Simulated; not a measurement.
# Co2Er2Ge2, PBE: a self-consistent calculation at fixed positions

Program: an electronic-structure code (development build), plane waves with its own PAW datasets. The cell is a known structure type with other elements put in, at an estimated volume. It was generated, and needn't be a real material.

## Input

Lengths are in Å, energies in eV and positions fractional. Keys for the starting density, mixing and convergence are left out.

```yaml
crystal:
  lattice:
    - [4.069987, 0.0, 0.0]
    - [0.0, 4.069987, 0.0]
    - [0.0, 0.0, 6.820187]
  atoms:
    - { symbol: Co, position: [0.0, 0.0, 0.0] }
    - { symbol: Co, position: [0.5, 0.5, 0.0] }
    - { symbol: Er, position: [0.0, 0.5, 0.33] }
    - { symbol: Er, position: [0.5, 0.0, 0.67] }
    - { symbol: Ge, position: [0.0, 0.5, 0.83] }
    - { symbol: Ge, position: [0.5, 0.0, 0.17] }
kpoints:
  mp_grid: { grid: [5, 5, 3], shift: [0.0, 0.0, 0.0] }
magnetization:
  spin_polarized: false
scf:
  occupations: { method: gaussian, width: 0.0143 }
  lower_state_search: "off"
hamiltonian:
  pseudopotentials: { kind: paw }
  xc: pbe
basis:
  ecutwfc: 420
```

## Result

- Free energy: -43016.8313 eV per cell, -7169.4719 eV per atom (its zero depends on the PAW datasets)
- Energy extrapolated to zero smearing: -43016.8246 eV per cell
- Valence electrons: 106
- k-points at the start of the run: 12
- Spin: not polarised

Electrons near each atom are the smooth valence density's integral over a sphere (radii in Å: Co 1.39, Er 1.40, Ge 1.40). The spheres may overlap, only waves up to 11 Å⁻¹ are summed, and the values aren't ionic charges.

| Atom | Electrons |
|---|---|
| Co 1 | 16.90 |
| Co 2 | 16.90 |
| Er 3 | 20.02 |
| Er 4 | 20.02 |
| Ge 5 | 13.31 |
| Ge 6 | 13.31 |

Long-wave Fourier components of the smooth valence density, as the integral over the cell of the density times exp(-iG·r), in electrons:

| h k l | d, Å | Re | Im |
|---|---|---|---|
| 0 0 1 | 6.820 | 25.2 | 0.00 |
| 0 1 1 | 3.495 | 0.00 | 9.47 |
| 0 1 -1 | 3.495 | 0.00 | -9.47 |
| 1 0 1 | 3.495 | 0.00 | -9.47 |
| 1 0 -1 | 3.495 | 0.00 | 9.47 |
| 0 0 2 | 3.410 | -1.40 | 0.00 |
| 1 1 0 | 2.878 | -22.5 | 0.00 |
| 1 -1 0 | 2.878 | -22.5 | 0.00 |
| 1 1 1 | 2.651 | 27.8 | 0.00 |
| 1 1 -1 | 2.651 | 27.8 | 0.00 |
| 1 -1 1 | 2.651 | 27.8 | 0.00 |
| 1 -1 -1 | 2.651 | 27.8 | 0.00 |
| 0 1 2 | 2.614 | 0.00 | -37.2 |
| 0 1 -2 | 2.614 | 0.00 | 37.2 |

This state isn't known to be the ground state. Spin polarisation was switched off, and a magnetic state may lie much lower.
